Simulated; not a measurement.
# O2, PBE: a self-consistent calculation at fixed positions

Program: an electronic-structure code (development build), plane waves with its own PAW datasets. The system is an isolated atom, molecule or cluster in a periodic box.

## Input

Lengths are in Å, energies in eV and positions fractional. Keys for the starting density, mixing and convergence are left out.

```yaml
crystal:
  lattice:
    - [12.442447, 0.0, 0.0]
    - [0.0, 12.539836, 0.0]
    - [0.0, 0.0, 11.253017]
  atoms:
    - { symbol: O, position: [0.546010203, 0.561794425, 0.503633881], spin: 1.0 }
    - { symbol: O, position: [0.453989797, 0.438205575, 0.496366119], spin: 1.0 }
kpoints:
  mp_grid: { grid: [1, 1, 1], shift: [0.0, 0.0, 0.0] }
magnetization:
  spin_polarized: true
scf:
  occupations: { method: fermi_dirac }
hamiltonian:
  pseudopotentials: { kind: paw }
  xc: pbe
basis:
  ecutwfc: 420
```

## Result

- Free energy: -1125.0669 eV per cell, -562.5335 eV per atom (its zero depends on the PAW datasets)
- Energy extrapolated to zero smearing: -1125.0641 eV per cell
- Valence electrons: 12
- k-points at the start of the run: 1
- Spin: collinear
- Total spin moment of the cell: about 2.0 μB

Electrons near each atom are the smooth valence density's integral over a sphere (radii in Å: O 0.95). The spheres may overlap, only waves up to 11 Å⁻¹ are summed, and the values aren't ionic charges. The spin moments are the program's own, from other spheres that don't overlap.

| Atom | Electrons | Spin moment, μB |
|---|---|---|
| O 1 | 5.02 | 0.86 |
| O 2 | 5.02 | 0.86 |

Long-wave Fourier components of the smooth valence density, as its integral over the cell times exp(-iG·r), in electrons:

| h k l | d, Å | Re | Im |
|---|---|---|---|
| 0 1 0 | 12.540 | -10.9 | 0.00 |
| 1 0 0 | 12.442 | -11.2 | 0.00 |
| 0 0 1 | 11.253 | -11.7 | 0.00 |
| 1 1 0 | 8.832 | 8.98 | 0.00 |
| 1 -1 0 | 8.832 | 11.4 | 0.00 |
| 0 1 1 | 8.375 | 10.5 | 0.00 |
| 0 1 -1 | 8.375 | 10.7 | 0.00 |
| 1 0 1 | 8.346 | 10.9 | 0.00 |
| 1 0 -1 | 8.346 | 11.0 | 0.00 |
| 1 1 1 | 6.948 | -8.58 | 0.00 |
| 1 1 -1 | 6.948 | -8.89 | 0.00 |
| 1 -1 1 | 6.948 | -11.1 | 0.00 |
| 1 -1 -1 | 6.948 | -11.1 | 0.00 |
| 0 2 0 | 6.270 | 7.88 | 0.00 |

This state isn't known to be the ground state.
